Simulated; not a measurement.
# Y2F2O2, LDA: a self-consistent calculation at fixed positions

Program: an electronic-structure code (development build), plane waves with its own PAW datasets. The cell is a slab in vacuum. It was generated, and needn't be a real material.

## Input

Lengths are in Å, energies in eV and positions fractional. Keys for the starting density, mixing and convergence are left out.

```yaml
crystal:
  lattice:
    - [3.868173, 0.0, 0.0]
    - [-0.043135, 6.881937, 0.0]
    - [0.0, 0.0, 18.75627548]
  atoms:
    - { symbol: "Y", position: [0.017416, 0.651316, 0.49615404] }
    - { symbol: "Y", position: [0.492579, 0.181551, 0.50138009] }
    - { symbol: F, position: [0.993539, 0.989621, 0.53789346] }
    - { symbol: F, position: [0.50106, 0.834375, 0.45357983] }
    - { symbol: O, position: [0.989426, 0.310354, 0.45378272] }
    - { symbol: O, position: [0.518018, 0.525106, 0.54642017] }
kpoints:
  mp_grid: { grid: [5, 3, 1], shift: [0.0, 0.5, 0.0] }
magnetization:
  spin_polarized: false
scf:
  occupations: { method: fermi_dirac }
hamiltonian:
  pseudopotentials: { kind: paw }
  xc: lda
basis:
  ecutwfc: 420
efield:
  axis: 3
  dipole_correction: true
  amplitude: 0.049
```

## Result

- Free energy: -10197.7419 eV per cell, -1699.6237 eV per atom (its zero depends on the PAW datasets)
- Energy extrapolated to zero smearing: -10197.7419 eV per cell
- Valence electrons: 48
- k-points at the start of the run: 8
- Spin: not polarised

Electrons near each atom are the smooth valence density's integral over a sphere (radii in Å: Y 1.40, F 0.96, O 0.95). The spheres may overlap, only waves up to 11 Å⁻¹ are summed, and the values aren't ionic charges.

| Atom | Electrons |
|---|---|
| Y 1 | 8.72 |
| Y 2 | 8.72 |
| F 3 | 6.68 |
| F 4 | 6.67 |
| O 5 | 5.56 |
| O 6 | 5.55 |

Long-wave Fourier components of the smooth valence density, as its integral over the cell times exp(-iG·r), in electrons:

| h k l | d, Å | Re | Im |
|---|---|---|---|
| 0 0 1 | 18.756 | -46.3 | -0.53 |
| 0 0 2 | 9.378 | 41.4 | 0.94 |
| 0 1 0 | 6.882 | 0.58 | 0.84 |
| 0 1 1 | 6.461 | -0.74 | -1.14 |
| 0 1 -1 | 6.461 | -0.51 | -0.43 |
| 0 0 3 | 6.252 | -34.2 | -1.16 |
| 0 1 2 | 5.548 | 0.91 | 1.22 |
| 0 1 -2 | 5.548 | 0.58 | 0.05 |
| 0 0 4 | 4.689 | 25.8 | 1.14 |
| 0 1 3 | 4.628 | -0.98 | -0.99 |
| 0 1 -3 | 4.628 | -0.74 | 0.23 |
| 0 1 4 | 3.875 | 0.88 | 0.45 |
| 0 1 -4 | 3.875 | 0.90 | -0.36 |
| 1 0 0 | 3.868 | -0.01 | 0.22 |

This state isn't known to be the ground state.
